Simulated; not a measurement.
# K2Zn2Sb2, PBEsol: a self-consistent calculation at fixed positions

Program: an electronic-structure code (development build), plane waves with its own PAW datasets. The cell is strained, with displaced atoms. It was generated, and needn't be a real material.

## Input

Lengths are in Å, energies in eV and positions fractional. Keys for the starting density, mixing and convergence are left out.

```yaml
crystal:
  lattice:
    - [4.666599, 0.027155, 0.00469]
    - [-2.309782, 4.002628, -0.043364]
    - [0.010847, -0.109543, 10.808696]
  atoms:
    - { symbol: K, position: [0.973963, 0.990727, 0.99383] }
    - { symbol: K, position: [0.029765, 0.016103, 0.497061] }
    - { symbol: Zn, position: [0.345827, 0.656095, 0.743809] }
    - { symbol: Zn, position: [0.698619, 0.327818, 0.247676] }
    - { symbol: Sb, position: [0.34741, 0.644618, 0.253542] }
    - { symbol: Sb, position: [0.680092, 0.353289, 0.752111] }
kpoints:
  mp_grid: { grid: [5, 5, 2], shift: [0.5, 0.0, 0.5] }
magnetization:
  spin_polarized: false
scf:
  occupations: { method: fermi_dirac }
  lower_state_search: "off"
hamiltonian:
  pseudopotentials: { kind: paw }
  xc: pbesol
basis:
  ecutwfc: 420
```

## Result

- Free energy: -22412.0283 eV per cell, -3735.3381 eV per atom (its zero depends on the PAW datasets)
- Energy extrapolated to zero smearing: -22412.0279 eV per cell
- Valence electrons: 72
- k-points at the start of the run: 25
- Spin: not polarised

Electrons near each atom are the smooth valence density's integral over a sphere (radii in Å: K 1.40, Zn 1.40, Sb 1.40). The spheres may overlap, only waves up to 11 Å⁻¹ are summed, and the values aren't ionic charges.

| Atom | Electrons |
|---|---|
| K 1 | 7.81 |
| K 2 | 7.82 |
| Zn 3 | 11.16 |
| Zn 4 | 11.15 |
| Sb 5 | 13.17 |
| Sb 6 | 13.17 |

Long-wave Fourier components of the smooth valence density, as the integral over the cell of the density times exp(-iG·r), in electrons:

| h k l | d, Å | Re | Im |
|---|---|---|---|
| 0 0 1 | 10.807 | -0.42 | 0.16 |
| 0 0 2 | 5.404 | -31.8 | 0.58 |
| 1 0 0 | 4.055 | -7.24 | 2.01 |
| 0 1 0 | 4.015 | -10.8 | -0.85 |
| 1 -1 0 | 4.014 | -6.06 | 2.84 |
| 1 0 -1 | 3.807 | 1.95 | 3.50 |
| 0 1 -1 | 3.789 | -0.45 | 0.81 |
| 1 0 1 | 3.786 | -1.40 | 2.21 |
| 1 -1 1 | 3.778 | 3.96 | 1.65 |
| 1 -1 -1 | 3.748 | -3.84 | -0.94 |
| 0 1 1 | 3.739 | 0.81 | -0.34 |
| 0 0 3 | 3.602 | 0.91 | 0.39 |
| 1 0 -2 | 3.257 | 28.1 | -2.78 |
| 0 1 -2 | 3.255 | 31.0 | -0.37 |

This state isn't known to be the ground state.
